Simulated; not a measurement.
# Ti4O11Ba4, r2SCAN: a self-consistent calculation at fixed positions

Program: an electronic-structure code (development build), plane waves with its own PAW datasets. The cell is a crystal's, with a point defect. It was generated, and needn't be a real material.

## Input

Lengths are in Å, energies in eV and positions fractional. Keys for the starting density, mixing and convergence are left out.

```yaml
crystal:
  lattice:
    - [4.05447001, 4.05447001, 0.0]
    - [-4.05447001, 4.05447001, 0.0]
    - [0.0, 0.0, 8.10894003]
  atoms:
    - { symbol: Ti, position: [0.0, 0.0, 0.0] }
    - { symbol: Ti, position: [0.0, 0.0, 0.5] }
    - { symbol: Ti, position: [0.5, 0.5, 0.011628772] }
    - { symbol: Ti, position: [0.5, 0.5, 0.488371228] }
    - { symbol: O, position: [0.25, 0.75, 0.0] }
    - { symbol: O, position: [0.25, 0.75, 0.5] }
    - { symbol: O, position: [0.75, 0.25, 0.0] }
    - { symbol: O, position: [0.75, 0.25, 0.5] }
    - { symbol: O, position: [0.25, 0.25, 0.0] }
    - { symbol: O, position: [0.25, 0.25, 0.5] }
    - { symbol: O, position: [0.75, 0.75, 0.0] }
    - { symbol: O, position: [0.75, 0.75, 0.5] }
    - { symbol: O, position: [0.0, 0.0, 0.25] }
    - { symbol: O, position: [0.0, 0.0, 0.75] }
    - { symbol: O, position: [0.5, 0.5, 0.25] }
    - { symbol: Ba, position: [0.5, 0.0, 0.25] }
    - { symbol: Ba, position: [0.5, 0.0, 0.75] }
    - { symbol: Ba, position: [0.0, 0.5, 0.25] }
    - { symbol: Ba, position: [0.0, 0.5, 0.75] }
kpoints:
  mp_grid: { grid: [3, 3, 3], shift: [0.5, 0.5, 0.5] }
magnetization:
  spin_polarized: true
  initial_magnetization: 2.0
scf:
  occupations: { method: fermi_dirac }
hamiltonian:
  pseudopotentials: { kind: paw }
  xc: r2scan
basis:
  ecutwfc: 500
```

## Result

- Free energy: -40163.1891 eV per cell, -2113.8521 eV per atom (its zero depends on the PAW datasets)
- Energy extrapolated to zero smearing: -40163.1031 eV per cell
- Valence electrons: 154
- k-points at the start of the run: 6
- Spin: collinear
- Total spin moment of the cell: about -1.7 μB

Electrons near each atom are the smooth valence density's integral over a sphere (radii in Å: Ti 1.40, O 0.95, Ba 1.40). The spheres may overlap, only waves up to 11 Å⁻¹ are summed, and the values aren't ionic charges. The spin moments are the program's own, from other spheres that don't overlap.

| Atom | Electrons | Spin moment, μB |
|---|---|---|
| Ti 1 | 11.46 | -0.13 |
| Ti 2 | 11.46 | -0.13 |
| Ti 3 | 11.41 | -0.26 |
| Ti 4 | 11.41 | -0.26 |
| O 5 | 5.71 | 0.01 |
| O 6 | 5.71 | 0.01 |
| O 7 | 5.71 | 0.01 |
| O 8 | 5.71 | 0.01 |
| O 9 | 5.71 | 0.01 |
| O 10 | 5.71 | 0.01 |
| O 11 | 5.71 | 0.01 |
| O 12 | 5.71 | 0.01 |
| O 13 | 5.71 | 0.01 |
| O 14 | 5.72 | -0.01 |
| O 15 | 5.76 | 0.00 |
| Ba 16 | 7.41 | 0.00 |
| Ba 17 | 7.40 | -0.03 |
| Ba 18 | 7.41 | 0.00 |
| Ba 19 | 7.40 | -0.03 |

Long-wave Fourier components of the smooth valence density, as its integral over the cell times exp(-iG·r), in electrons:

| h k l | d, Å | Re | Im |
|---|---|---|---|
| 0 0 1 | 8.109 | 0.00 | -7.45 |
| 0 1 0 | 5.734 | 5.69 | 0.00 |
| 1 0 0 | 5.734 | 5.69 | 0.00 |
| 0 1 1 | 4.682 | 0.00 | 6.80 |
| 0 1 -1 | 4.682 | 0.00 | -6.80 |
| 1 0 1 | 4.682 | 0.00 | 6.80 |
| 1 0 -1 | 4.682 | 0.00 | -6.80 |
| 0 0 2 | 4.054 | 39.4 | 0.00 |
| 1 1 0 | 4.054 | 29.0 | 0.00 |
| 1 -1 0 | 4.054 | 29.0 | 0.00 |
| 1 1 1 | 3.626 | 0.00 | -6.17 |
| 1 1 -1 | 3.626 | 0.00 | 6.17 |
| 1 -1 1 | 3.626 | 0.00 | -6.17 |
| 1 -1 -1 | 3.626 | 0.00 | 6.17 |

This state isn't known to be the ground state.
